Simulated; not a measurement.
# ScNi, a composed functional: a self-consistent calculation at fixed positions

Program: an electronic-structure code (development build), plane waves with its own PAW datasets. The cell is a known structure type with other elements put in, at an estimated volume. It was generated, and needn't be a real material.

## Input

Lengths are in Å, energies in eV and positions fractional. Keys for the starting density, mixing and convergence are left out.

```yaml
crystal:
  lattice:
    - [3.089736, 0.0, 0.0]
    - [0.0, 3.089736, 0.0]
    - [0.0, 0.0, 3.089736]
  atoms:
    - { symbol: Sc, position: [0.5, 0.5, 0.5] }
    - { symbol: Ni, position: [0.0, 0.0, 0.0] }
kpoints:
  mp_grid: { grid: [6, 6, 6], shift: [0.0, 0.0, 0.0] }
magnetization:
  spin_polarized: false
scf:
  occupations: { method: fermi_dirac }
  lower_state_search: "off"
hamiltonian:
  pseudopotentials: { kind: paw }
  xc:
    exchange: { pbe: { weight: 1.0, kappa: 1.024, mu: 0.1373 } }
    correlation: pbe
basis:
  ecutwfc: 420
```

## Result

- Free energy: -7920.6299 eV per cell, -3960.3150 eV per atom (its zero depends on the PAW datasets)
- Energy extrapolated to zero smearing: -7920.6165 eV per cell
- Valence electrons: 29
- k-points at the start of the run: 20
- Spin: not polarised

Electrons near each atom are the smooth valence density's integral over a sphere (radii in Å: Sc 1.40, Ni 1.38). The spheres may overlap, only waves up to 11 Å⁻¹ are summed, and the values aren't ionic charges.

| Atom | Electrons |
|---|---|
| Sc 1 | 9.71 |
| Ni 2 | 17.81 |

Long-wave Fourier components of the smooth valence density, as its integral over the cell times exp(-iG·r), in electrons:

| h k l | d, Å | Re | Im |
|---|---|---|---|
| 0 0 1 | 3.090 | 7.34 | 0.00 |
| 0 1 0 | 3.090 | 7.34 | 0.00 |
| 1 0 0 | 3.090 | 7.34 | 0.00 |
| 0 1 1 | 2.185 | 15.7 | 0.00 |
| 0 1 -1 | 2.185 | 15.7 | 0.00 |
| 1 0 1 | 2.185 | 15.7 | 0.00 |
| 1 0 -1 | 2.185 | 15.7 | 0.00 |
| 1 1 0 | 2.185 | 15.7 | 0.00 |
| 1 -1 0 | 2.185 | 15.7 | 0.00 |
| 1 1 1 | 1.784 | 5.92 | 0.00 |
| 1 1 -1 | 1.784 | 5.92 | 0.00 |
| 1 -1 1 | 1.784 | 5.92 | 0.00 |
| 1 -1 -1 | 1.784 | 5.92 | 0.00 |
| 0 0 2 | 1.545 | 10.6 | 0.00 |

This state isn't known to be the ground state.
